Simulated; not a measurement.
# LaBi2O4S, a composed functional: a self-consistent calculation at fixed positions

Program: an electronic-structure code (development build), plane waves with its own PAW datasets. The cell is a crystal's, with a point defect. It was generated, and needn't be a real material.

## Input

Lengths are in Å, energies in eV and positions fractional. Keys for the starting density, mixing and convergence are left out.

```yaml
crystal:
  lattice:
    - [3.880878, 0.040918, 0.060238]
    - [0.040918, 3.681901, -0.06996]
    - [0.145377, -0.168842, 9.658994]
  atoms:
    - { symbol: La, position: [0.007557, 0.003318, 0.002376] }
    - { symbol: Bi, position: [0.501074, 0.533101, 0.737994] }
    - { symbol: Bi, position: [0.492851, 0.506357, 0.268396] }
    - { symbol: O, position: [0.502049, 0.0109, 0.839205] }
    - { symbol: O, position: [0.99981, 0.496994, 0.844231] }
    - { symbol: O, position: [0.504676, 0.007511, 0.152366] }
    - { symbol: O, position: [0.996607, 0.512992, 0.156187] }
    - { symbol: S, position: [0.994774, 0.977075, 0.499512] }
kpoints:
  mp_grid: { grid: [3, 3, 1], shift: [0, 0, 0] }
magnetization:
  spin_polarized: false
scf:
  occupations: { method: cold, width: 0.204 }
hamiltonian:
  pseudopotentials: { kind: paw }
  xc:
    exchange: pbe
    correlation: pbe
    exx: { coeff: 0.253, omega: 0.288 }
basis:
  ecutwfc: 420
```

## Result

The hybrid ran on the mesh above. Its free energy and density were then corrected to a 5×5×2 mesh, by adding the change that a PBE run showed between the two meshes.

- Free energy: -34228.4135 eV per cell, -4278.5517 eV per atom (its zero depends on the PAW datasets)
- Valence electrons: 71
- k-points at the start of the run: 5
- Spin: not polarised

Electrons near each atom are the smooth valence density's integral over a sphere (radii in Å: La 1.40, Bi 1.40, O 0.95, S 1.32). The spheres may overlap, only waves up to 11 Å⁻¹ are summed, and the values aren't ionic charges.

| Atom | Electrons |
|---|---|
| La 1 | 8.37 |
| Bi 2 | 12.95 |
| Bi 3 | 12.78 |
| O 4 | 5.85 |
| O 5 | 5.79 |
| O 6 | 5.80 |
| O 7 | 5.79 |
| S 8 | 4.97 |

Long-wave Fourier components of the smooth valence density, as its integral over the cell times exp(-iG·r), in electrons:

| h k l | d, Å | Re | Im |
|---|---|---|---|
| 0 0 1 | 9.650 | 14.6 | 0.07 |
| 0 0 2 | 4.825 | -18.8 | 0.47 |
| 1 0 0 | 3.879 | -9.90 | -0.19 |
| 0 1 0 | 3.679 | -9.54 | 2.42 |
| 1 0 1 | 3.638 | 3.64 | -0.46 |
| 1 0 -1 | 3.561 | 4.23 | 0.18 |
| 0 1 -1 | 3.481 | 4.63 | -1.10 |
| 0 1 1 | 3.397 | 2.69 | -0.71 |
| 0 0 3 | 3.217 | -12.1 | -1.24 |
| 1 0 2 | 3.070 | 22.9 | -0.44 |
| 0 1 -2 | 2.979 | 21.0 | -0.57 |
| 1 0 -2 | 2.978 | 21.6 | 0.56 |
| 0 1 2 | 2.875 | 21.3 | -2.32 |
| 1 1 0 | 2.700 | 2.26 | -0.45 |

This state isn't known to be the ground state.
